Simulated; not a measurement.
# ReO6Sr2Zn, a composed functional: a self-consistent calculation at fixed positions

Program: an electronic-structure code (development build), plane waves with its own PAW datasets. The cell is strained, with displaced atoms. It was generated, and needn't be a real material.

## Input

Lengths are in Å, energies in eV and positions fractional. Keys for the starting density, mixing and convergence are left out.

```yaml
crystal:
  lattice:
    - [0.126807, 5.506722, 0.112861]
    - [5.640938, 0.126807, 0.011846]
    - [2.875373, 2.735785, -3.943663]
  atoms:
    - { symbol: Re, position: [0.501362, 0.502828, 0.989284] }
    - { symbol: O, position: [0.256612, 0.252079, 0.490439] }
    - { symbol: O, position: [0.741358, 0.74132, 0.517771] }
    - { symbol: O, position: [0.216951, 0.290826, 0.005347] }
    - { symbol: O, position: [0.292262, 0.774268, 0.998869] }
    - { symbol: O, position: [0.781021, 0.699137, 0.001341] }
    - { symbol: O, position: [0.709577, 0.223804, 0.998098] }
    - { symbol: Sr, position: [0.749086, 0.242007, 0.49992] }
    - { symbol: Sr, position: [0.240269, 0.736758, 0.513377] }
    - { symbol: Zn, position: [0.004904, 0.994422, 0.994733] }
kpoints:
  mp_grid: { grid: [4, 4, 5], shift: [0.0, 0.5, 0.5] }
magnetization:
  spin_polarized: false
scf:
  occupations: { method: fermi_dirac }
  lower_state_search: "off"
hamiltonian:
  pseudopotentials: { kind: paw }
  xc: { exchange: { b88: 0.61, slater: 0.39 }, correlation: pbe }
basis:
  ecutwfc: 420
```

## Result

- Free energy: -24400.8825 eV per cell, -2440.0883 eV per atom (its zero depends on the PAW datasets)
- Energy extrapolated to zero smearing: -24400.7924 eV per cell
- Valence electrons: 83
- k-points at the start of the run: 40
- Spin: not polarised

Electrons near each atom are the smooth valence density's integral over a sphere (radii in Å: Re 1.40, O 0.95, Sr 1.40, Zn 1.40). The spheres may overlap, only waves up to 11 Å⁻¹ are summed, and the values aren't ionic charges.

| Atom | Electrons |
|---|---|
| Re 1 | 14.63 |
| O 2 | 5.68 |
| O 3 | 5.72 |
| O 4 | 5.69 |
| O 5 | 5.74 |
| O 6 | 5.68 |
| O 7 | 5.72 |
| Sr 8 | 8.04 |
| Sr 9 | 8.05 |
| Zn 10 | 11.83 |

Long-wave Fourier components of the smooth valence density, as its integral over the cell times exp(-iG·r), in electrons:

| h k l | d, Å | Re | Im |
|---|---|---|---|
| 1 0 0 | 4.621 | -1.81 | -0.19 |
| 0 1 0 | 4.615 | -3.03 | 0.40 |
| 0 1 1 | 4.603 | -3.47 | 0.16 |
| 1 0 1 | 4.450 | -1.88 | -0.59 |
| 1 1 1 | 4.029 | 16.8 | -0.02 |
| 0 0 1 | 4.003 | 17.7 | 1.67 |
| 1 -1 0 | 3.850 | 16.4 | -0.38 |
| 1 1 0 | 2.886 | 15.2 | 0.15 |
| 0 2 1 | 2.818 | 17.4 | 1.52 |
| 1 -1 -1 | 2.812 | 14.5 | -1.12 |
| 1 1 2 | 2.796 | 14.6 | 1.92 |
| 2 0 1 | 2.749 | 16.9 | 0.32 |
| 1 -1 1 | 2.739 | 14.1 | -0.31 |
| 1 2 1 | 2.450 | 8.17 | 0.61 |

This state isn't known to be the ground state.
